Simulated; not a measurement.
# Th4Se12Mn4, r2SCAN: a self-consistent calculation at fixed positions

Program: an electronic-structure code (development build), plane waves with its own PAW datasets. The cell is strained, with displaced atoms. It was generated, and needn't be a real material.

## Input

Lengths are in Å, energies in eV and positions fractional. Keys for the starting density, mixing and convergence are left out.

```yaml
crystal:
  lattice:
    - [7.903002, -0.033879, -0.029972]
    - [2.002639, -6.262542, 0.000853]
    - [3.986038, -0.004822, -9.125691]
  atoms:
    - { symbol: Th, position: [0.504923, 0.505481, 0.746929] }
    - { symbol: Th, position: [0.000935, 0.499203, 0.752468] }
    - { symbol: Th, position: [0.003784, 0.495512, 0.248862] }
    - { symbol: Th, position: [0.496242, 0.503572, 0.249004] }
    - { symbol: Se, position: [0.164663, 0.829634, 0.749595] }
    - { symbol: Se, position: [0.67067, 0.829398, 0.749168] }
    - { symbol: Se, position: [0.328412, 0.182667, 0.247888] }
    - { symbol: Se, position: [0.827641, 0.167072, 0.256665] }
    - { symbol: Mn, position: [0.002295, 0.000678, 0.000897] }
    - { symbol: Mn, position: [0.501385, 0.998361, 4.9e-05] }
    - { symbol: Mn, position: [0.245917, 0.999418, 0.503318] }
    - { symbol: Mn, position: [0.74894, 0.999049, 0.505871] }
    - { symbol: Se, position: [0.210508, 0.284314, 0.938614] }
    - { symbol: Se, position: [0.709146, 0.285975, 0.942441] }
    - { symbol: Se, position: [0.103863, 0.710527, 0.439853] }
    - { symbol: Se, position: [0.599667, 0.706068, 0.443071] }
    - { symbol: Se, position: [0.296088, 0.709633, 0.061202] }
    - { symbol: Se, position: [0.794669, 0.705803, 0.059853] }
    - { symbol: Se, position: [0.393823, 0.293162, 0.561844] }
    - { symbol: Se, position: [0.901812, 0.294133, 0.559444] }
kpoints:
  mp_grid: { grid: [3, 3, 2], shift: [0.5, 0.5, 0.0] }
magnetization:
  spin_polarized: false
scf:
  occupations: { method: fermi_dirac }
  lower_state_search: "off"
hamiltonian:
  pseudopotentials: { kind: paw }
  xc: r2scan
basis:
  ecutwfc: 500
```

## Result

- Free energy: -134350.9196 eV per cell, -6717.5460 eV per atom (its zero depends on the PAW datasets)
- Energy extrapolated to zero smearing: -134350.5369 eV per cell
- Valence electrons: 300
- k-points at the start of the run: 10
- Spin: not polarised

Electrons near each atom are the smooth valence density's integral over a sphere (radii in Å: Th 1.40, Se 1.40, Mn 1.40). The spheres may overlap, only waves up to 11 Å⁻¹ are summed, and the values aren't ionic charges.

| Atom | Electrons |
|---|---|
| Th 1 | 8.53 |
| Th 2 | 8.55 |
| Th 3 | 8.55 |
| Th 4 | 8.55 |
| Se 5 | 15.25 |
| Se 6 | 15.27 |
| Se 7 | 15.27 |
| Se 8 | 15.22 |
| Mn 9 | 14.13 |
| Mn 10 | 14.15 |
| Mn 11 | 14.13 |
| Mn 12 | 14.15 |
| Se 13 | 15.15 |
| Se 14 | 15.15 |
| Se 15 | 15.16 |
| Se 16 | 15.16 |
| Se 17 | 15.18 |
| Se 18 | 15.16 |
| Se 19 | 15.16 |
| Se 20 | 15.17 |

Long-wave Fourier components of the smooth valence density, as its integral over the cell times exp(-iG·r), in electrons:

| h k l | d, Å | Re | Im |
|---|---|---|---|
| 0 0 1 | 9.111 | -0.50 | 0.93 |
| 1 0 1 | 6.969 | -1.56 | 0.55 |
| 1 0 0 | 6.929 | 0.65 | -0.88 |
| 0 1 0 | 6.254 | 16.7 | -0.16 |
| 1 1 1 | 5.498 | -0.01 | -1.27 |
| 1 1 0 | 5.487 | 0.18 | 0.09 |
| 0 1 -1 | 5.162 | 10.9 | -2.02 |
| 0 1 1 | 5.149 | -9.06 | 1.28 |
| 1 0 2 | 4.743 | -0.94 | 1.60 |
| 1 0 -1 | 4.706 | -0.02 | -0.37 |
| 0 0 2 | 4.555 | 46.9 | -2.08 |
| 1 1 2 | 4.187 | 0.46 | -1.44 |
| 1 1 -1 | 4.172 | -2.01 | 1.13 |
| 1 -1 1 | 4.108 | 0.50 | -1.20 |

This state isn't known to be the ground state.
